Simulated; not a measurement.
# V4Co4Si4, PBE: a self-consistent calculation at fixed positions

Program: an electronic-structure code (development build), plane waves with its own PAW datasets. The cell is strained, with displaced atoms. It was generated, and needn't be a real material.

## Input

Lengths are in Å, energies in eV and positions fractional. Keys for the starting density, mixing and convergence are left out.

```yaml
crystal:
  lattice:
    - [6.172335, -0.08479, 0.081814]
    - [-0.051219, 3.652128, -0.043892]
    - [0.094215, -0.083674, 7.071946]
  atoms:
    - { symbol: V, position: [0.005418, 0.202065, 0.806485] }
    - { symbol: V, position: [0.487566, 0.739039, 0.309296] }
    - { symbol: V, position: [0.5669, 0.274112, 0.636143] }
    - { symbol: V, position: [0.959698, 0.792953, 0.1397] }
    - { symbol: Co, position: [0.125348, 0.256411, 0.462859] }
    - { symbol: Co, position: [0.349424, 0.808719, 0.914391] }
    - { symbol: Co, position: [0.656148, 0.265313, 0.068898] }
    - { symbol: Co, position: [0.858533, 0.725022, 0.56639] }
    - { symbol: Si, position: [0.262041, 0.280121, 0.105304] }
    - { symbol: Si, position: [0.249618, 0.771426, 0.58433] }
    - { symbol: Si, position: [0.750414, 0.199339, 0.366665] }
    - { symbol: Si, position: [0.70915, 0.706396, 0.888308] }
kpoints:
  mp_grid: { grid: [3, 5, 3], shift: [0.0, 0.0, 0.5] }
magnetization:
  spin_polarized: false
scf:
  occupations: { method: cold, width: 0.2598 }
  lower_state_search: "off"
hamiltonian:
  pseudopotentials: { kind: paw }
  xc: pbe
basis:
  ecutwfc: 420
```

## Result

- Free energy: -34701.1509 eV per cell, -2891.7626 eV per atom (its zero depends on the PAW datasets)
- Energy extrapolated to zero smearing: -34701.1774 eV per cell
- Valence electrons: 136
- k-points at the start of the run: 23
- Spin: not polarised

Electrons near each atom are the smooth valence density's integral over a sphere (radii in Å: V 1.40, Co 1.39, Si 1.40). The spheres may overlap, only waves up to 11 Å⁻¹ are summed, and the values aren't ionic charges.

| Atom | Electrons |
|---|---|
| V 1 | 12.14 |
| V 2 | 12.27 |
| V 3 | 12.31 |
| V 4 | 12.19 |
| Co 5 | 17.14 |
| Co 6 | 17.00 |
| Co 7 | 17.30 |
| Co 8 | 17.09 |
| Si 9 | 3.68 |
| Si 10 | 4.02 |
| Si 11 | 4.15 |
| Si 12 | 4.12 |

Long-wave Fourier components of the smooth valence density, as the integral over the cell of the density times exp(-iG·r), in electrons:

| h k l | d, Å | Re | Im |
|---|---|---|---|
| 0 0 1 | 7.069 | -2.27 | 3.51 |
| 1 0 0 | 6.169 | 2.74 | 7.61 |
| 1 0 1 | 4.709 | -11.3 | 4.68 |
| 1 0 -1 | 4.589 | -16.6 | -4.71 |
| 0 1 0 | 3.650 | 4.23 | -0.81 |
| 0 0 2 | 3.534 | 21.2 | -8.06 |
| 0 1 -1 | 3.275 | 2.13 | 2.15 |
| 0 1 1 | 3.213 | 13.6 | 6.37 |
| 1 -1 0 | 3.180 | -0.21 | -3.78 |
| 1 1 0 | 3.105 | 6.26 | -7.99 |
| 1 0 2 | 3.102 | 35.1 | -4.47 |
| 2 0 0 | 3.084 | 13.6 | -1.90 |
| 1 0 -2 | 3.033 | -25.7 | 3.52 |
| 1 -1 1 | 2.937 | -24.5 | -7.25 |

This state isn't known to be the ground state. Spin polarisation was switched off, and a magnetic state may lie much lower.
